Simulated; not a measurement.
# Se4Cl4Hg6, PBE: a self-consistent calculation at fixed positions

Program: an electronic-structure code (development build), plane waves with its own PAW datasets. The cell is a slab in vacuum. It was generated, and needn't be a real material.

## Input

Lengths are in Å, energies in eV and positions fractional. Keys for the starting density, mixing and convergence are left out.

```yaml
crystal:
  lattice:
    - [8.107886, 0.0, 0.0]
    - [-2.570462, 7.538989, 0.0]
    - [0.0, 0.0, 18.57786]
  atoms:
    - { symbol: Se, position: [0.081536, 0.074322, 0.321571] }
    - { symbol: Se, position: [0.780873, 0.322291, 0.121284] }
    - { symbol: Se, position: [0.563342, 0.51787, 0.303947] }
    - { symbol: Se, position: [0.344079, 0.844756, 0.111417] }
    - { symbol: Cl, position: [0.84112, 0.839945, 0.134879] }
    - { symbol: Cl, position: [0.304077, 0.320783, 0.120266] }
    - { symbol: Cl, position: [0.574303, 0.04483, 0.301335] }
    - { symbol: Cl, position: [0.08553, 0.579275, 0.290838] }
    - { symbol: Hg, position: [0.849211, 0.793381, 0.32666] }
    - { symbol: Hg, position: [0.042497, 0.596128, 0.104733] }
    - { symbol: Hg, position: [0.257608, 0.011502, 0.21388] }
    - { symbol: Hg, position: [0.894514, 0.135565, 0.034194] }
    - { symbol: Hg, position: [0.909666, 0.218561, 0.236528] }
    - { symbol: Hg, position: [0.478116, 0.664961, 0.192534] }
kpoints:
  mp_grid: { grid: [3, 3, 1], shift: [0.5, 0.5, 0.0] }
magnetization:
  spin_polarized: false
scf:
  occupations: { method: fermi_dirac }
  lower_state_search: "off"
hamiltonian:
  pseudopotentials: { kind: paw }
  xc: pbe
basis:
  ecutwfc: 420
```

## Result

- Free energy: -109078.3531 eV per cell, -7791.3109 eV per atom (its zero depends on the PAW datasets)
- Energy extrapolated to zero smearing: -109078.2560 eV per cell
- Valence electrons: 212
- k-points at the start of the run: 5
- Spin: not polarised

Electrons near each atom are the smooth valence density's integral over a sphere (radii in Å: Se 1.40, Cl 1.28, Hg 1.40). The spheres may overlap, only waves up to 11 Å⁻¹ are summed, and the values aren't ionic charges.

| Atom | Electrons |
|---|---|
| Se 1 | 15.00 |
| Se 2 | 14.91 |
| Se 3 | 14.76 |
| Se 4 | 14.96 |
| Cl 5 | 6.13 |
| Cl 6 | 6.12 |
| Cl 7 | 6.11 |
| Cl 8 | 6.11 |
| Hg 9 | 18.54 |
| Hg 10 | 18.51 |
| Hg 11 | 18.50 |
| Hg 12 | 18.43 |
| Hg 13 | 18.46 |
| Hg 14 | 18.51 |

Long-wave Fourier components of the smooth valence density, as its integral over the cell times exp(-iG·r), in electrons:

| h k l | d, Å | Re | Im |
|---|---|---|---|
| 0 0 1 | 18.578 | 55.7 | -164 |
| 0 0 2 | 9.289 | -68.1 | -49.1 |
| 1 0 0 | 7.674 | 34.0 | 9.88 |
| 0 1 0 | 7.539 | 15.8 | 5.53 |
| 1 0 1 | 7.093 | 16.0 | -19.5 |
| 1 0 -1 | 7.093 | 10.8 | 14.6 |
| 0 1 1 | 6.986 | 9.32 | -18.4 |
| 0 1 -1 | 6.986 | -10.8 | 1.86 |
| 1 -1 0 | 6.535 | 1.70 | 14.5 |
| 0 0 3 | 6.193 | 3.54 | 1.48 |
| 1 -1 1 | 6.164 | -33.7 | 8.02 |
| 1 -1 -1 | 6.164 | -41.7 | 26.7 |
| 1 0 2 | 5.916 | -5.12 | 7.11 |
| 1 0 -2 | 5.916 | 26.2 | 6.64 |

This state isn't known to be the ground state.
